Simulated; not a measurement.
# H, r2SCAN: a self-consistent calculation at fixed positions

Program: an electronic-structure code (development build), plane waves with its own PAW datasets. The cell matches entry 1542173 of the Crystallography Open Database, at 1.036 times its volume per atom.

## Input

Lengths are in Å, energies in eV and positions fractional. Keys for the starting density, mixing and convergence are left out.

```yaml
crystal:
  lattice:
    - [-2.63631763, 2.63631763, 2.63631763]
    - [2.63631763, -2.63631763, 2.63631763]
    - [2.63631763, 2.63631763, -2.63631763]
  atoms:
    - { symbol: H, position: [0.0, 0.0, 0.0] }
kpoints:
  mp_grid: { grid: [5, 5, 5], shift: [0.0, 0.0, 0.0] }
magnetization:
  spin_polarized: false
scf:
  occupations: { method: fermi_dirac }
  lower_state_search: "off"
hamiltonian:
  pseudopotentials: { kind: paw }
  xc: r2scan
basis:
  ecutwfc: 500
```

## Result

- Free energy: -12.4849 eV per cell, -12.4849 eV per atom (its zero depends on the PAW datasets)
- Energy extrapolated to zero smearing: -12.4258 eV per cell
- Valence electrons: 1
- k-points at the start of the run: 10
- Spin: not polarised

Electrons near each atom are the smooth valence density's integral over a sphere (radii in Å: H 0.66). The spheres may overlap, only waves up to 11 Å⁻¹ are summed, and the values aren't ionic charges.

| Atom | Electrons |
|---|---|
| H 1 | 0.41 |

Long-wave Fourier components of the smooth valence density, as its integral over the cell times exp(-iG·r), in electrons:

| h k l | d, Å | Re | Im |
|---|---|---|---|
| 0 0 1 | 3.728 | 0.65 | 0.00 |
| 0 1 0 | 3.728 | 0.65 | 0.00 |
| 0 1 -1 | 3.728 | 0.65 | 0.00 |
| 1 0 0 | 3.728 | 0.65 | 0.00 |
| 1 0 -1 | 3.728 | 0.65 | 0.00 |
| 1 -1 0 | 3.728 | 0.65 | 0.00 |
| 1 1 -1 | 2.636 | 0.46 | 0.00 |
| 1 -1 1 | 2.636 | 0.46 | 0.00 |
| 1 -1 -1 | 2.636 | 0.46 | 0.00 |
| 2 -1 -1 | 2.152 | 0.34 | 0.00 |
| 0 1 1 | 2.152 | 0.34 | 0.00 |
| 0 1 -2 | 2.152 | 0.34 | 0.00 |
| 0 2 -1 | 2.152 | 0.34 | 0.00 |
| 1 0 1 | 2.152 | 0.34 | 0.00 |

This state isn't known to be the ground state.
